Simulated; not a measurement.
# Re4Co4B4, PBE: a self-consistent calculation at fixed positions

Program: an electronic-structure code (development build), plane waves with its own PAW datasets. The cell matches entry 1511055 of the Crystallography Open Database, at 0.994 times its volume per atom.

## Input

Lengths are in Å, energies in eV and positions fractional. Keys for the starting density, mixing and convergence are left out.

```yaml
crystal:
  lattice:
    - [5.637273, 0.0, 0.0]
    - [0.0, 3.214882, 0.0]
    - [0.0, 0.0, 6.541552]
  atoms:
    - { symbol: Re, position: [0.021, 0.25, 0.18] }
    - { symbol: Re, position: [0.479, 0.75, 0.68] }
    - { symbol: Re, position: [0.521, 0.25, 0.32] }
    - { symbol: Re, position: [0.979, 0.75, 0.82] }
    - { symbol: Co, position: [0.142, 0.25, 0.561] }
    - { symbol: Co, position: [0.358, 0.75, 0.061] }
    - { symbol: Co, position: [0.642, 0.25, 0.939] }
    - { symbol: Co, position: [0.858, 0.75, 0.439] }
    - { symbol: B, position: [0.765, 0.25, 0.623] }
    - { symbol: B, position: [0.735, 0.75, 0.123] }
    - { symbol: B, position: [0.265, 0.25, 0.877] }
    - { symbol: B, position: [0.235, 0.75, 0.377] }
kpoints:
  mp_grid: { grid: [3, 6, 3], shift: [0.0, 0.5, 0.0] }
magnetization:
  spin_polarized: false
scf:
  occupations: { method: fermi_dirac }
  lower_state_search: "off"
hamiltonian:
  pseudopotentials: { kind: paw }
  xc: pbe
basis:
  ecutwfc: 420
```

## Result

- Free energy: -64603.7677 eV per cell, -5383.6473 eV per atom (its zero depends on the PAW datasets)
- Energy extrapolated to zero smearing: -64603.6203 eV per cell
- Valence electrons: 140
- k-points at the start of the run: 12
- Spin: not polarised

Electrons near each atom are the smooth valence density's integral over a sphere (radii in Å: Re 1.40, Co 1.39, B 1.15). The spheres may overlap, only waves up to 11 Å⁻¹ are summed, and the values aren't ionic charges.

| Atom | Electrons |
|---|---|
| Re 1 | 13.98 |
| Re 2 | 13.98 |
| Re 3 | 13.98 |
| Re 4 | 13.98 |
| Co 5 | 17.81 |
| Co 6 | 17.81 |
| Co 7 | 17.81 |
| Co 8 | 17.81 |
| B 9 | 3.24 |
| B 10 | 3.24 |
| B 11 | 3.24 |
| B 12 | 3.24 |

Long-wave Fourier components of the smooth valence density, as its integral over the cell times exp(-iG·r), in electrons:

| h k l | d, Å | Re | Im |
|---|---|---|---|
| 1 0 1 | 4.270 | -15.9 | 0.00 |
| 1 0 -1 | 4.270 | -15.9 | 0.00 |
| 0 0 2 | 3.271 | 15.4 | 0.00 |
| 0 1 1 | 2.885 | -6.30 | 0.00 |
| 0 1 -1 | 2.885 | 6.30 | 0.00 |
| 1 0 2 | 2.829 | -24.6 | 0.00 |
| 1 0 -2 | 2.829 | 24.6 | 0.00 |
| 2 0 0 | 2.819 | 14.2 | 0.00 |
| 2 0 1 | 2.589 | 10.0 | 0.00 |
| 2 0 -1 | 2.589 | -10.0 | 0.00 |
| 1 1 1 | 2.568 | 28.8 | 0.00 |
| 1 1 -1 | 2.568 | 28.8 | 0.00 |
| 1 -1 1 | 2.568 | -28.8 | 0.00 |
| 1 -1 -1 | 2.568 | -28.8 | 0.00 |

This state isn't known to be the ground state.
